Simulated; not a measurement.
# Au, a composed functional: a self-consistent calculation at fixed positions

Program: an electronic-structure code (development build), plane waves with its own PAW datasets. The cell is a known structure type with other elements put in, at an estimated volume. It was generated, and needn't be a real material.

## Input

Lengths are in Å, energies in eV and positions fractional. Keys for the starting density, mixing and convergence are left out.

```yaml
crystal:
  lattice:
    - [0.0, 2.097444, 2.097444]
    - [2.097444, 0.0, 2.097444]
    - [2.097444, 2.097444, 0.0]
  atoms:
    - { symbol: Au, position: [0.0, 0.0, 0.0] }
kpoints:
  mp_grid: { grid: [7, 7, 7], shift: [0.0, 0.0, 0.0] }
magnetization:
  spin_polarized: false
scf:
  occupations: { method: fermi_dirac }
  lower_state_search: "off"
hamiltonian:
  pseudopotentials: { kind: paw }
  xc: { exchange: { rpbe: 0.2, rpw86: 0.8 }, correlation: lyp }
basis:
  ecutwfc: 420
```

## Result

- Free energy: -13201.4056 eV per cell, -13201.4056 eV per atom (its zero depends on the PAW datasets)
- Energy extrapolated to zero smearing: -13201.4042 eV per cell
- Valence electrons: 19
- k-points at the start of the run: 20
- Spin: not polarised

Electrons near each atom are the smooth valence density's integral over a sphere (radii in Å: Au 1.40). The spheres may overlap, only waves up to 11 Å⁻¹ are summed, and the values aren't ionic charges.

| Atom | Electrons |
|---|---|
| Au 1 | 17.79 |

Long-wave Fourier components of the smooth valence density, as its integral over the cell times exp(-iG·r), in electrons:

| h k l | d, Å | Re | Im |
|---|---|---|---|
| 0 0 1 | 2.422 | 9.34 | 0.00 |
| 0 1 0 | 2.422 | 9.34 | 0.00 |
| 1 0 0 | 2.422 | 9.34 | 0.00 |
| 1 1 1 | 2.422 | 9.34 | 0.00 |
| 0 1 1 | 2.097 | 7.64 | 0.00 |
| 1 0 1 | 2.097 | 7.64 | 0.00 |
| 1 1 0 | 2.097 | 7.64 | 0.00 |
| 0 1 -1 | 1.483 | 3.66 | 0.00 |
| 1 0 -1 | 1.483 | 3.66 | 0.00 |
| 1 1 2 | 1.483 | 3.66 | 0.00 |
| 1 2 1 | 1.483 | 3.66 | 0.00 |
| 1 -1 0 | 1.483 | 3.66 | 0.00 |
| 2 1 1 | 1.483 | 3.66 | 0.00 |
| 0 1 2 | 1.265 | 2.12 | 0.00 |

This state isn't known to be the ground state.
